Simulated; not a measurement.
# Fe2C2O6, a composed functional +U: a self-consistent calculation at fixed positions

Program: an electronic-structure code (development build), plane waves with its own PAW datasets. The cell is a slab in vacuum. It was generated, and needn't be a real material.

## Input

Lengths are in Å, energies in eV and positions fractional. Keys for the starting density, mixing and convergence are left out.

```yaml
crystal:
  lattice:
    - [4.686738, 0.0, 0.0]
    - [2.323385, 5.190829, 0.0]
    - [0.0, 0.0, 20.15753018]
  atoms:
    - { symbol: Fe, position: [0.888365, 0.916493, 0.46971798], spin: 4.0 }
    - { symbol: Fe, position: [0.154269, 0.330046, 0.56425402], spin: 4.0 }
    - { symbol: C, position: [0.516968, 0.631951, 0.52066945] }
    - { symbol: C, position: [0.200627, 0.243135, 0.42167865] }
    - { symbol: O, position: [0.376977, 0.585088, 0.57832136] }
    - { symbol: O, position: [0.805451, 0.635353, 0.52015458] }
    - { symbol: O, position: [0.342261, 0.698411, 0.47038443] }
    - { symbol: O, position: [0.929302, 0.062558, 0.56353464] }
    - { symbol: O, position: [0.93087, 0.219394, 0.42565709] }
    - { symbol: O, position: [0.384453, 0.169917, 0.47213158] }
kpoints:
  mp_grid: { grid: [4, 4, 1], shift: [0.0, 0.5, 0.0] }
magnetization:
  spin_polarized: true
scf:
  occupations: { method: fermi_dirac }
hamiltonian:
  pseudopotentials: { kind: paw }
  xc: { exchange: r2scan, correlation: pbe }
  hubbard:
    projectors: all-electron-ortho-atomic
    sites: [{ species: Fe, l: d, u_eff: 2.92 }]
efield:
  axis: 3
  dipole_correction: true
  amplitude: 0.083
basis:
  ecutwfc: 500
```

## Result

- Free energy: -12875.8386 eV per cell, -1287.5839 eV per atom (its zero depends on the PAW datasets)
- Energy extrapolated to zero smearing: -12875.8383 eV per cell
- Valence electrons: 76
- k-points at the start of the run: 8
- Spin: collinear
- Total spin moment of the cell: about 0.0 μB

Electrons near each atom are the smooth valence density's integral over a sphere (radii in Å: Fe 1.40, C 1.06, O 0.95). The spheres may overlap, only waves up to 11 Å⁻¹ are summed, and the values aren't ionic charges. The spin moments are the program's own, from other spheres that don't overlap.

| Atom | Electrons | Spin moment, μB |
|---|---|---|
| Fe 1 | 15.34 | 3.45 |
| Fe 2 | 14.99 | -3.43 |
| C 3 | 5.35 | 0.00 |
| C 4 | 4.79 | -0.18 |
| O 5 | 5.79 | 0.03 |
| O 6 | 5.94 | 0.00 |
| O 7 | 6.05 | 0.02 |
| O 8 | 5.42 | 0.77 |
| O 9 | 5.87 | -0.11 |
| O 10 | 5.96 | -0.10 |

Long-wave Fourier components of the smooth valence density, as its integral over the cell times exp(-iG·r), in electrons:

| h k l | d, Å | Re | Im |
|---|---|---|---|
| 0 0 1 | 20.157 | -71.2 | 2.95 |
| 0 0 2 | 10.079 | 57.9 | -4.96 |
| 0 0 3 | 6.719 | -39.5 | 5.31 |
| 0 1 0 | 5.191 | 1.95 | -6.13 |
| 0 0 4 | 5.039 | 19.8 | -3.69 |
| 0 1 1 | 5.027 | -1.52 | -1.83 |
| 0 1 -1 | 5.027 | -3.17 | 10.9 |
| 0 1 2 | 4.615 | 1.37 | 11.4 |
| 0 1 -2 | 4.615 | 5.37 | -11.9 |
| 1 0 0 | 4.278 | 16.2 | -6.79 |
| 1 1 0 | 4.265 | -0.56 | 3.66 |
| 1 0 1 | 4.185 | -10.7 | 5.28 |
| 1 0 -1 | 4.185 | -19.1 | 5.97 |
| 1 1 1 | 4.173 | 0.98 | -6.00 |

This state isn't known to be the ground state.
